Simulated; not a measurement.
# Er4Ge6Li4, PBE: a self-consistent calculation at fixed positions

Program: an electronic-structure code (development build), plane waves with its own PAW datasets. The cell is a known structure type with other elements put in, then strained and with its atoms displaced. It was generated, and needn't be a real material.

## Input

Lengths are in Å, energies in eV and positions fractional. Keys for the starting density, mixing and convergence are left out.

```yaml
crystal:
  lattice:
    - [4.363756, -0.027269, 0.009344]
    - [2.239331, -9.198023, 0.049669]
    - [-0.014534, 0.03322, -6.802788]
  atoms:
    - { symbol: Er, position: [0.410258, 0.086372, 0.750578] }
    - { symbol: Er, position: [0.51944, 0.937453, 0.236654] }
    - { symbol: Er, position: [0.628696, 0.693665, 0.710045] }
    - { symbol: Er, position: [0.368383, 0.333545, 0.24038] }
    - { symbol: Ge, position: [0.068115, 0.85475, 0.926048] }
    - { symbol: Ge, position: [0.953104, 0.131973, 0.428399] }
    - { symbol: Ge, position: [0.970459, 0.128822, 0.099327] }
    - { symbol: Ge, position: [0.991675, 0.889611, 0.567382] }
    - { symbol: Ge, position: [0.245009, 0.457018, 0.735332] }
    - { symbol: Ge, position: [0.740408, 0.537452, 0.256216] }
    - { symbol: Li, position: [0.146927, 0.609839, 0.42161] }
    - { symbol: Li, position: [0.847866, 0.390999, 0.919381] }
    - { symbol: Li, position: [0.841355, 0.355182, 0.583963] }
    - { symbol: Li, position: [0.317166, 0.572288, 0.059139] }
kpoints:
  mp_grid: { grid: [4, 2, 3], shift: [0.0, 0.0, 0.5] }
magnetization:
  spin_polarized: false
scf:
  occupations: { method: fermi_dirac }
  lower_state_search: "off"
hamiltonian:
  pseudopotentials: { kind: paw }
  xc: pbe
basis:
  ecutwfc: 420
```

## Result

- Free energy: -74939.1281 eV per cell, -5352.7949 eV per atom (its zero depends on the PAW datasets)
- Energy extrapolated to zero smearing: -74937.9988 eV per cell
- Valence electrons: 184
- k-points at the start of the run: 14
- Spin: not polarised

Electrons near each atom are the smooth valence density's integral over a sphere (radii in Å: Er 1.40, Ge 1.40, Li 1.40). The spheres may overlap, only waves up to 11 Å⁻¹ are summed, and the values aren't ionic charges.

| Atom | Electrons |
|---|---|
| Er 1 | 19.96 |
| Er 2 | 20.02 |
| Er 3 | 20.02 |
| Er 4 | 20.06 |
| Ge 5 | 13.00 |
| Ge 6 | 13.31 |
| Ge 7 | 13.20 |
| Ge 8 | 13.14 |
| Ge 9 | 12.97 |
| Ge 10 | 13.02 |
| Li 11 | 3.07 |
| Li 12 | 3.04 |
| Li 13 | 3.10 |
| Li 14 | 3.16 |

Long-wave Fourier components of the smooth valence density, as its integral over the cell times exp(-iG·r), in electrons:

| h k l | d, Å | Re | Im |
|---|---|---|---|
| 0 1 0 | 9.184 | 21.5 | -3.10 |
| 0 0 1 | 6.803 | -4.91 | -2.24 |
| 0 1 -1 | 5.492 | 25.2 | -2.98 |
| 0 1 1 | 5.441 | -23.3 | -1.46 |
| 0 2 0 | 4.592 | 18.5 | 1.38 |
| 1 1 0 | 4.257 | -12.1 | -4.52 |
| 1 0 0 | 4.234 | -9.21 | -6.27 |
| 0 2 -1 | 3.823 | -16.3 | 13.9 |
| 0 2 1 | 3.789 | 16.7 | -3.67 |
| 1 1 -1 | 3.619 | 4.45 | 6.48 |
| 1 1 1 | 3.599 | -1.47 | -5.28 |
| 1 0 -1 | 3.597 | -12.7 | -11.4 |
| 1 0 1 | 3.591 | 6.97 | -6.45 |
| 1 2 0 | 3.575 | 15.0 | -6.13 |

This state isn't known to be the ground state.
